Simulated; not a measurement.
# Nd3Ge4Li4, a composed functional: a self-consistent calculation at fixed positions

Program: an electronic-structure code (development build), plane waves with its own PAW datasets. The cell is strained, with displaced atoms. It was generated, and needn't be a real material.

## Input

Lengths are in Å, energies in eV and positions fractional. Keys for the starting density, mixing and convergence are left out.

```yaml
crystal:
  lattice:
    - [0.049898, 6.872948, 0.061173]
    - [4.395311, 0.032373, -0.059232]
    - [2.320941, 3.38677, -7.522233]
  atoms:
    - { symbol: Nd, position: [0.977722, 0.999374, 0.988336] }
    - { symbol: Nd, position: [0.362643, 0.869834, 0.266844] }
    - { symbol: Nd, position: [0.638145, 0.146512, 0.739415] }
    - { symbol: Ge, position: [0.701182, 0.48724, 0.993699] }
    - { symbol: Ge, position: [0.299704, 0.516114, 0.005542] }
    - { symbol: Ge, position: [0.227001, 0.237415, 0.566318] }
    - { symbol: Ge, position: [0.777396, 0.780263, 0.434763] }
    - { symbol: Li, position: [0.614217, 0.288956, 0.366369] }
    - { symbol: Li, position: [0.019203, 0.306238, 0.339898] }
    - { symbol: Li, position: [0.383847, 0.684515, 0.643862] }
    - { symbol: Li, position: [0.971888, 0.674216, 0.667777] }
kpoints:
  mp_grid: { grid: [3, 4, 3], shift: [0.5, 0.0, 0.5] }
magnetization:
  spin_polarized: false
scf:
  occupations: { method: fermi_dirac }
  lower_state_search: "off"
hamiltonian:
  pseudopotentials: { kind: paw }
  xc:
    exchange: { pbe: { weight: 1.0, kappa: 0.903, mu: 0.1341 } }
    correlation: pbe
basis:
  ecutwfc: 420
```

## Result

- Free energy: -39539.3254 eV per cell, -3594.4841 eV per atom (its zero depends on the PAW datasets)
- Energy extrapolated to zero smearing: -39538.3904 eV per cell
- Valence electrons: 110
- k-points at the start of the run: 19
- Spin: not polarised

Electrons near each atom are the smooth valence density's integral over a sphere (radii in Å: Nd 1.40, Ge 1.40, Li 1.40). The spheres may overlap, only waves up to 11 Å⁻¹ are summed, and the values aren't ionic charges.

| Atom | Electrons |
|---|---|
| Nd 1 | 11.50 |
| Nd 2 | 11.47 |
| Nd 3 | 11.49 |
| Ge 4 | 12.97 |
| Ge 5 | 12.85 |
| Ge 6 | 12.91 |
| Ge 7 | 12.89 |
| Li 8 | 2.94 |
| Li 9 | 2.87 |
| Li 10 | 2.94 |
| Li 11 | 2.90 |

Long-wave Fourier components of the smooth valence density, as its integral over the cell times exp(-iG·r), in electrons:

| h k l | d, Å | Re | Im |
|---|---|---|---|
| 0 0 1 | 7.520 | 5.88 | 1.26 |
| 1 0 0 | 6.293 | -5.98 | 1.73 |
| 1 0 1 | 6.208 | -5.23 | 2.51 |
| 0 1 1 | 4.248 | 0.79 | -0.62 |
| 0 1 0 | 4.188 | -2.03 | -0.74 |
| 1 0 -1 | 4.085 | 3.33 | 0.93 |
| 1 0 2 | 4.016 | -4.15 | 2.38 |
| 0 0 2 | 3.760 | 25.7 | 2.02 |
| 1 1 1 | 3.727 | 19.8 | 1.14 |
| 1 -1 0 | 3.677 | 15.3 | 1.42 |
| 2 0 1 | 3.436 | 20.1 | 1.65 |
| 1 1 2 | 3.357 | 0.29 | 3.49 |
| 0 1 2 | 3.349 | -29.4 | 3.20 |
| 1 -1 -1 | 3.346 | -5.39 | -0.44 |

This state isn't known to be the ground state.
